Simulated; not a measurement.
# RbCd, r2SCAN: a self-consistent calculation at fixed positions

Program: an electronic-structure code (development build), plane waves with its own PAW datasets. The cell is a known structure type with other elements put in, at an estimated volume. It was generated, and needn't be a real material.

## Input

Lengths are in Å, energies in eV and positions fractional. Keys for the starting density, mixing and convergence are left out.

```yaml
crystal:
  lattice:
    - [0.0, 3.390229, 3.390229]
    - [3.390229, 0.0, 3.390229]
    - [3.390229, 3.390229, 0.0]
  atoms:
    - { symbol: Rb, position: [0.0, 0.0, 0.0] }
    - { symbol: Cd, position: [0.5, 0.5, 0.5] }
kpoints:
  mp_grid: { grid: [5, 5, 5], shift: [0.0, 0.0, 0.0] }
magnetization:
  spin_polarized: false
scf:
  occupations: { method: fermi_dirac }
  lower_state_search: "off"
hamiltonian:
  pseudopotentials: { kind: paw }
  xc: r2scan
basis:
  ecutwfc: 500
```

## Result

- Free energy: -11545.5394 eV per cell, -5772.7697 eV per atom (its zero depends on the PAW datasets)
- Energy extrapolated to zero smearing: -11545.5046 eV per cell
- Valence electrons: 29
- k-points at the start of the run: 10
- Spin: not polarised

Electrons near each atom are the smooth valence density's integral over a sphere (radii in Å: Rb 1.40, Cd 1.40). The spheres may overlap, only waves up to 11 Å⁻¹ are summed, and the values aren't ionic charges.

| Atom | Electrons |
|---|---|
| Rb 1 | 7.50 |
| Cd 2 | 18.72 |

Long-wave Fourier components of the smooth valence density, as its integral over the cell times exp(-iG·r), in electrons:

| h k l | d, Å | Re | Im |
|---|---|---|---|
| 0 1 0 | 3.915 | -10.2 | 0.00 |
| 1 0 0 | 3.915 | -10.2 | 0.00 |
| 0 0 1 | 3.915 | -10.2 | 0.00 |
| 1 1 1 | 3.915 | -10.2 | 0.00 |
| 1 1 0 | 3.390 | 19.3 | 0.00 |
| 0 1 1 | 3.390 | 19.3 | 0.00 |
| 1 0 1 | 3.390 | 19.3 | 0.00 |
| 0 1 -1 | 2.397 | 14.2 | 0.00 |
| 1 0 -1 | 2.397 | 14.2 | 0.00 |
| 1 2 1 | 2.397 | 14.2 | 0.00 |
| 1 -1 0 | 2.397 | 14.2 | 0.00 |
| 2 1 1 | 2.397 | 14.2 | 0.00 |
| 1 1 2 | 2.397 | 14.2 | 0.00 |
| 0 2 1 | 2.044 | -7.52 | 0.00 |

This state isn't known to be the ground state.
